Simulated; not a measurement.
# PdCs2Cl6, RPBE: a self-consistent calculation at fixed positions

Program: an electronic-structure code (development build), plane waves with its own PAW datasets. The cell is a known structure type with other elements put in, then strained and with its atoms displaced. It was generated, and needn't be a real material.

## Input

Lengths are in Å, energies in eV and positions fractional. Keys for the starting density, mixing and convergence are left out.

```yaml
crystal:
  lattice:
    - [-0.105179, 5.160084, 5.236839]
    - [4.96351, -0.129058, 5.260718]
    - [4.671081, 4.891535, 0.163371]
  atoms:
    - { symbol: Pd, position: [0.979256, 0.000636, 0.049314] }
    - { symbol: Cs, position: [0.258477, 0.233813, 0.26705] }
    - { symbol: Cs, position: [0.755625, 0.746385, 0.741555] }
    - { symbol: Cl, position: [0.723444, 0.218587, 0.252474] }
    - { symbol: Cl, position: [0.317793, 0.750539, 0.224529] }
    - { symbol: Cl, position: [0.247401, 0.779354, 0.808085] }
    - { symbol: Cl, position: [0.801827, 0.209577, 0.750811] }
    - { symbol: Cl, position: [0.251287, 0.242867, 0.708553] }
    - { symbol: Cl, position: [0.75959, 0.706337, 0.270623] }
kpoints:
  mp_grid: { grid: [3, 3, 3], shift: [0.5, 0.0, 0.0] }
magnetization:
  spin_polarized: false
scf:
  occupations: { method: gaussian, width: 0.0581 }
  lower_state_search: "off"
hamiltonian:
  pseudopotentials: { kind: paw }
  xc: rpbe
basis:
  ecutwfc: 420
```

## Result

- Free energy: -24848.6952 eV per cell, -2760.9661 eV per atom (its zero depends on the PAW datasets)
- Energy extrapolated to zero smearing: -24848.6915 eV per cell
- Valence electrons: 78
- k-points at the start of the run: 14
- Spin: not polarised

Electrons near each atom are the smooth valence density's integral over a sphere (radii in Å: Pd 1.40, Cs 1.40, Cl 1.28). The spheres may overlap, only waves up to 11 Å⁻¹ are summed, and the values aren't ionic charges.

| Atom | Electrons |
|---|---|
| Pd 1 | 17.33 |
| Cs 2 | 6.74 |
| Cs 3 | 6.73 |
| Cl 4 | 6.40 |
| Cl 5 | 6.12 |
| Cl 6 | 6.25 |
| Cl 7 | 6.15 |
| Cl 8 | 6.12 |
| Cl 9 | 6.11 |

Long-wave Fourier components of the smooth valence density, as the integral over the cell of the density times exp(-iG·r), in electrons:

| h k l | d, Å | Re | Im |
|---|---|---|---|
| 0 1 0 | 5.994 | 18.7 | 0.02 |
| 1 0 0 | 5.948 | 14.4 | 2.09 |
| 1 1 1 | 5.776 | 21.1 | -2.85 |
| 0 0 1 | 5.534 | 14.4 | -5.10 |
| 1 1 0 | 5.163 | 13.3 | -1.37 |
| 1 0 1 | 5.076 | 13.9 | 0.71 |
| 0 1 1 | 4.856 | 13.9 | 1.43 |
| 2 1 1 | 3.674 | 13.0 | 2.13 |
| 1 -1 0 | 3.659 | 13.3 | 2.71 |
| 1 2 1 | 3.608 | 14.2 | -4.80 |
| 0 1 -1 | 3.567 | 12.1 | 5.09 |
| 1 0 -1 | 3.470 | 10.3 | 0.17 |
| 1 1 2 | 3.376 | 11.3 | -1.58 |
| 2 0 1 | 3.139 | 12.1 | -0.62 |

This state isn't known to be the ground state.
